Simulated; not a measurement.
# F2Dy2S2, a composed functional: a self-consistent calculation at fixed positions

Program: an electronic-structure code (development build), plane waves with its own PAW datasets. The cell is a known structure type with other elements put in, at an estimated volume. It was generated, and needn't be a real material.

## Input

Lengths are in Å, energies in eV and positions fractional. Keys for the starting density, mixing and convergence are left out.

```yaml
crystal:
  lattice:
    - [3.98621515, 0.0, 0.0]
    - [0.0, 3.98621515, 0.0]
    - [0.0, 0.0, 6.87725218]
  atoms:
    - { symbol: F, position: [0.75, 0.25, 0.0] }
    - { symbol: F, position: [0.25, 0.75, 0.0] }
    - { symbol: Dy, position: [0.25, 0.25, 0.2305] }
    - { symbol: Dy, position: [0.75, 0.75, 0.7695] }
    - { symbol: S, position: [0.25, 0.25, 0.648] }
    - { symbol: S, position: [0.75, 0.75, 0.352] }
kpoints:
  mp_grid: { grid: [5, 5, 3], shift: [0.0, 0.0, 0.5] }
magnetization:
  spin_polarized: false
scf:
  occupations: { method: fermi_dirac }
  lower_state_search: "off"
hamiltonian:
  pseudopotentials: { kind: paw }
  xc: { exchange: { rpbe: 0.44, pbe: 0.56 }, correlation: pbe }
basis:
  ecutwfc: 420
```

## Result

- Free energy: -24649.7363 eV per cell, -4108.2894 eV per atom (its zero depends on the PAW datasets)
- Energy extrapolated to zero smearing: -24648.9505 eV per cell
- Valence electrons: 66
- k-points at the start of the run: 12
- Spin: not polarised

Electrons near each atom are the smooth valence density's integral over a sphere (radii in Å: F 0.96, Dy 1.40, S 1.32). The spheres may overlap, only waves up to 11 Å⁻¹ are summed, and the values aren't ionic charges.

| Atom | Electrons |
|---|---|
| F 1 | 6.70 |
| F 2 | 6.70 |
| Dy 3 | 17.68 |
| Dy 4 | 17.68 |
| S 5 | 5.29 |
| S 6 | 5.29 |

Long-wave Fourier components of the smooth valence density, as its integral over the cell times exp(-iG·r), in electrons:

| h k l | d, Å | Re | Im |
|---|---|---|---|
| 0 0 1 | 6.877 | 11.5 | 0.00 |
| 0 1 1 | 3.449 | -22.1 | 0.00 |
| 0 1 -1 | 3.449 | 22.1 | 0.00 |
| 1 0 1 | 3.449 | -22.1 | 0.00 |
| 1 0 -1 | 3.449 | 22.1 | 0.00 |
| 0 0 2 | 3.439 | -16.9 | 0.00 |
| 1 1 0 | 2.819 | -18.2 | 0.00 |
| 1 -1 0 | 2.819 | 18.2 | 0.00 |
| 1 1 1 | 2.608 | 9.75 | 0.00 |
| 1 1 -1 | 2.608 | 9.75 | 0.00 |
| 1 -1 1 | 2.608 | -9.75 | 0.00 |
| 1 -1 -1 | 2.608 | -9.75 | 0.00 |
| 0 1 2 | 2.604 | -9.24 | 0.00 |
| 0 1 -2 | 2.604 | 9.24 | 0.00 |

This state isn't known to be the ground state.
